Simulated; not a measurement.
# Mn2C2S6, a composed functional: a self-consistent calculation at fixed positions

Program: an electronic-structure code (development build), plane waves with its own PAW datasets. The cell is a known structure type with other elements put in, at an estimated volume. It was generated, and needn't be a real material.

## Input

Lengths are in Å, energies in eV and positions fractional. Keys for the starting density, mixing and convergence are left out.

```yaml
crystal:
  lattice:
    - [5.69259856, 0.0, 0.0]
    - [-2.84629978, 4.92993541, 0.0]
    - [-2.84629978, 1.64331147, 6.17086542]
  atoms:
    - { symbol: Mn, position: [0.0, 0.0, 0.0] }
    - { symbol: Mn, position: [0.5, 0.5, 0.5] }
    - { symbol: C, position: [0.25, 0.75, 0.75] }
    - { symbol: C, position: [0.75, 0.25, 0.25] }
    - { symbol: S, position: [0.5272, 0.75, 0.75] }
    - { symbol: S, position: [0.25, 0.0272, 0.75] }
    - { symbol: S, position: [0.9728, 0.4728, 0.75] }
    - { symbol: S, position: [0.4728, 0.25, 0.25] }
    - { symbol: S, position: [0.75, 0.9728, 0.25] }
    - { symbol: S, position: [0.0272, 0.5272, 0.25] }
kpoints:
  mp_grid: { grid: [4, 4, 3], shift: [0.0, 0.0, 0.0] }
magnetization:
  spin_polarized: false
scf:
  occupations: { method: fermi_dirac }
  lower_state_search: "off"
hamiltonian:
  pseudopotentials: { kind: paw }
  xc: { exchange: r2scan, correlation: pbesol }
basis:
  ecutwfc: 500
```

## Result

- Free energy: -13767.1827 eV per cell, -1376.7183 eV per atom (its zero depends on the PAW datasets)
- Energy extrapolated to zero smearing: -13767.0189 eV per cell
- Valence electrons: 74
- k-points at the start of the run: 17
- Spin: not polarised

Electrons near each atom are the smooth valence density's integral over a sphere (radii in Å: Mn 1.40, C 1.06, S 1.32). The spheres may overlap, only waves up to 11 Å⁻¹ are summed, and the values aren't ionic charges.

| Atom | Electrons |
|---|---|
| Mn 1 | 14.05 |
| Mn 2 | 14.05 |
| C 3 | 4.91 |
| C 4 | 4.91 |
| S 5 | 5.86 |
| S 6 | 5.86 |
| S 7 | 5.86 |
| S 8 | 5.86 |
| S 9 | 5.86 |
| S 10 | 5.86 |

Long-wave Fourier components of the smooth valence density, as its integral over the cell times exp(-iG·r), in electrons:

| h k l | d, Å | Re | Im |
|---|---|---|---|
| 1 0 -1 | 4.351 | 13.3 | 0.00 |
| 1 -1 0 | 4.351 | 13.3 | 0.00 |
| 0 1 1 | 4.351 | 13.3 | 0.00 |
| 0 1 -1 | 3.374 | 31.1 | 0.00 |
| 1 0 1 | 3.374 | 31.1 | 0.00 |
| 1 -1 -2 | 3.374 | 31.1 | 0.00 |
| 0 0 2 | 3.085 | 0.24 | 0.00 |
| 1 1 0 | 2.846 | 18.3 | 0.00 |
| 2 -1 -1 | 2.846 | 18.3 | 0.00 |
| 1 -2 -1 | 2.846 | 18.3 | 0.00 |
| 1 1 1 | 2.585 | 8.86 | 0.00 |
| 1 1 -1 | 2.585 | -8.86 | 0.00 |
| 2 -1 0 | 2.585 | -8.86 | 0.00 |
| 1 -2 0 | 2.585 | 8.86 | 0.00 |

This state isn't known to be the ground state.
